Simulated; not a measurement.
# Ge2, PBE: a self-consistent calculation at fixed positions

Program: an electronic-structure code (development build), plane waves with its own PAW datasets. The cell is a known structure type with other elements put in, then strained and with its atoms displaced. It was generated, and needn't be a real material.

## Input

Lengths are in Å, energies in eV and positions fractional. Keys for the starting density, mixing and convergence are left out.

```yaml
crystal:
  lattice:
    - [-0.004578, 3.632366, 0.004017]
    - [3.622122, -0.004578, 0.001507]
    - [1.807589, 1.810741, -2.863055]
  atoms:
    - { symbol: Ge, position: [0.454329, 0.425141, 0.158725] }
    - { symbol: Ge, position: [0.94622, 0.996432, 0.997431] }
kpoints:
  mp_grid: { grid: [6, 6, 6], shift: [0.0, 0.0, 0.5] }
magnetization:
  spin_polarized: false
scf:
  occupations: { method: cold, width: 0.0492 }
  lower_state_search: "off"
hamiltonian:
  pseudopotentials: { kind: paw }
  xc: pbe
basis:
  ecutwfc: 420
```

## Result

- Free energy: -8589.1300 eV per cell, -4294.5650 eV per atom (its zero depends on the PAW datasets)
- Energy extrapolated to zero smearing: -8589.1302 eV per cell
- Valence electrons: 28
- k-points at the start of the run: 108
- Spin: not polarised

Electrons near each atom are the smooth valence density's integral over a sphere (radii in Å: Ge 1.40). The spheres may overlap, only waves up to 11 Å⁻¹ are summed, and the values aren't ionic charges.

| Atom | Electrons |
|---|---|
| Ge 1 | 13.04 |
| Ge 2 | 13.04 |

Long-wave Fourier components of the smooth valence density, as its integral over the cell times exp(-iG·r), in electrons:

| h k l | d, Å | Re | Im |
|---|---|---|---|
| 1 0 0 | 3.071 | -0.16 | 0.49 |
| 1 0 1 | 3.065 | 1.77 | 9.81 |
| 0 1 0 | 3.063 | 1.06 | -4.22 |
| 0 1 1 | 3.061 | 1.32 | 5.30 |
| 0 0 1 | 2.866 | 14.5 | -7.73 |
| 1 -1 0 | 2.568 | 17.0 | 1.12 |
| 1 1 1 | 2.562 | 16.6 | 1.14 |
| 1 -1 -1 | 1.913 | 11.5 | 7.14 |
| 1 1 0 | 1.912 | 11.6 | 7.25 |
| 1 -1 1 | 1.912 | 9.30 | -4.20 |
| 1 1 2 | 1.908 | 8.76 | -3.94 |
| 2 0 1 | 1.816 | 11.3 | 1.52 |
| 0 2 1 | 1.811 | 13.3 | 0.03 |
| 1 0 -1 | 1.692 | 4.09 | -3.95 |

This state isn't known to be the ground state.
